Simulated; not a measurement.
# CdSnLi2S4, a composed functional: a self-consistent calculation at fixed positions

Program: an electronic-structure code (development build), plane waves with its own PAW datasets. The cell is a known structure type with other elements put in, at an estimated volume. It was generated, and needn't be a real material.

## Input

Lengths are in Å, energies in eV and positions fractional. Keys for the starting density, mixing and convergence are left out.

```yaml
crystal:
  lattice:
    - [4.419869, 4.486058, 0.0]
    - [4.419869, -4.486058, 0.0]
    - [4.426631, 0.0, -4.452983]
  atoms:
    - { symbol: Cd, position: [0.0054, 0.9946, 0.5] }
    - { symbol: Sn, position: [0.25505, 0.74495, 0.0] }
    - { symbol: Li, position: [0.7966, 0.2034, 0.0] }
    - { symbol: Li, position: [0.5373, 0.4627, 0.5] }
    - { symbol: S, position: [0.6156, 0.8502, 0.9741] }
    - { symbol: S, position: [0.1498, 0.3844, 0.0259] }
    - { symbol: S, position: [0.3335, 0.0803, 0.5618] }
    - { symbol: S, position: [0.9197, 0.6665, 0.4382] }
kpoints:
  mp_grid: { grid: [4, 4, 4], shift: [0.0, 0.0, 0.5] }
magnetization:
  spin_polarized: false
scf:
  occupations: { method: fermi_dirac }
  lower_state_search: "off"
hamiltonian:
  pseudopotentials: { kind: paw }
  xc: { exchange: r2scan, correlation: pbesol }
basis:
  ecutwfc: 500
```

## Result

- Free energy: -18377.3366 eV per cell, -2297.1671 eV per atom (its zero depends on the PAW datasets)
- Energy extrapolated to zero smearing: -18377.3366 eV per cell
- Valence electrons: 64
- k-points at the start of the run: 20
- Spin: not polarised

Electrons near each atom are the smooth valence density's integral over a sphere (radii in Å: Cd 1.40, Sn 1.40, Li 1.40, S 1.32). The spheres may overlap, only waves up to 11 Å⁻¹ are summed, and the values aren't ionic charges.

| Atom | Electrons |
|---|---|
| Cd 1 | 19.02 |
| Sn 2 | 12.74 |
| Li 3 | 2.37 |
| Li 4 | 2.57 |
| S 5 | 5.56 |
| S 6 | 5.56 |
| S 7 | 5.56 |
| S 8 | 5.56 |

Long-wave Fourier components of the smooth valence density, as the integral over the cell of the density times exp(-iG·r), in electrons:

| h k l | d, Å | Re | Im |
|---|---|---|---|
| 0 1 1 | 5.144 | -15.6 | 11.3 |
| 1 0 1 | 5.144 | -15.6 | -11.3 |
| 0 1 0 | 5.139 | 16.1 | 11.4 |
| 1 0 0 | 5.139 | 16.1 | -11.4 |
| 1 -1 0 | 4.486 | 6.66 | -0.28 |
| 0 0 1 | 4.453 | -5.48 | 0.00 |
| 1 1 1 | 4.420 | -5.52 | 0.00 |
| 1 -1 1 | 3.160 | -24.8 | 14.5 |
| 1 -1 -1 | 3.160 | -24.8 | 14.5 |
| 0 2 1 | 3.148 | -26.0 | 7.86 |
| 2 0 1 | 3.148 | -26.0 | -7.86 |
| 1 1 2 | 3.139 | 15.3 | 0.00 |
| 1 1 0 | 3.135 | 15.2 | 0.00 |
| 1 -2 -1 | 2.700 | -11.4 | 5.01 |

This state isn't known to be the ground state.
